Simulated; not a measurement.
# H4N2Zn2Br4, r2SCAN: a self-consistent calculation at fixed positions

Program: an electronic-structure code (development build), plane waves with its own PAW datasets. The system is an isolated atom, molecule or cluster in a periodic box.

## Input

Lengths are in Å, energies in eV and positions fractional. Keys for the starting density, mixing and convergence are left out.

```yaml
crystal:
  lattice:
    - [13.965011, 0.0, 0.0]
    - [0.0, 12.426065, 0.0]
    - [0.0, 0.0, 11.624452]
  atoms:
    - { symbol: H, position: [0.520529596, 0.395246, 0.314554103] }
    - { symbol: "N", position: [0.501193108, 0.438212575, 0.39683891] }
    - { symbol: "N", position: [0.595686073, 0.458947519, 0.448421385] }
    - { symbol: H, position: [0.482696142, 0.520353515, 0.362681659] }
    - { symbol: H, position: [0.647503309, 0.431240313, 0.384995947] }
    - { symbol: H, position: [0.599878393, 0.393490646, 0.516098955] }
    - { symbol: Zn, position: [0.613481905, 0.608541048, 0.548450941] }
    - { symbol: Zn, position: [0.38309727, 0.395448175, 0.508986056] }
    - { symbol: Br, position: [0.261834314, 0.490985159, 0.37166719] }
    - { symbol: Br, position: [0.506593047, 0.294262033, 0.651080676] }
    - { symbol: Br, position: [0.492222475, 0.705737967, 0.410782434] }
    - { symbol: Br, position: [0.738165686, 0.508374893, 0.685445897] }
kpoints:
  mp_grid: { grid: [1, 1, 1], shift: [0.0, 0.0, 0.0] }
magnetization:
  spin_polarized: false
scf:
  occupations: { method: gaussian, width: 0.0169 }
  lower_state_search: "off"
hamiltonian:
  pseudopotentials: { kind: paw }
  xc: r2scan
total_charge: 1
basis:
  ecutwfc: 500
```

## Result

- Free energy: -18651.5744 eV per cell, -1554.2979 eV per atom (its zero depends on the PAW datasets)
- Energy extrapolated to zero smearing: -18651.5688 eV per cell
- Valence electrons: 65
- k-points at the start of the run: 1
- Spin: not polarised

Electrons near each atom are the smooth valence density's integral over a sphere (radii in Å: H 0.66, N 1.02, Zn 1.40, Br 1.40). The spheres may overlap, only waves up to 11 Å⁻¹ are summed, and the values aren't ionic charges.

| Atom | Electrons |
|---|---|
| H 1 | 0.78 |
| N 2 | 5.27 |
| N 3 | 5.30 |
| H 4 | 0.78 |
| H 5 | 0.84 |
| H 6 | 0.77 |
| Zn 7 | 10.77 |
| Zn 8 | 10.78 |
| Br 9 | 5.88 |
| Br 10 | 5.91 |
| Br 11 | 5.94 |
| Br 12 | 5.87 |

Long-wave Fourier components of the smooth valence density, as its integral over the cell times exp(-iG·r), in electrons:

| h k l | d, Å | Re | Im |
|---|---|---|---|
| 1 0 0 | 13.965 | -43.6 | 3.78 |
| 0 1 0 | 12.426 | -47.1 | -4.19 |
| 0 0 1 | 11.624 | -49.8 | 0.81 |
| 1 1 0 | 9.283 | 20.5 | 0.22 |
| 1 -1 0 | 9.283 | 36.3 | -6.99 |
| 1 0 1 | 8.934 | 24.2 | -0.17 |
| 1 0 -1 | 8.934 | 46.7 | -2.03 |
| 0 1 1 | 8.489 | 40.1 | 3.11 |
| 0 1 -1 | 8.489 | 32.3 | 1.13 |
| 1 1 1 | 7.254 | -11.2 | -4.90 |
| 1 1 -1 | 7.254 | -22.0 | 3.81 |
| 1 -1 1 | 7.254 | -16.5 | 1.99 |
| 1 -1 -1 | 7.254 | -46.3 | 2.94 |
| 2 0 0 | 6.982 | 10.9 | -5.83 |

This state isn't known to be the ground state.
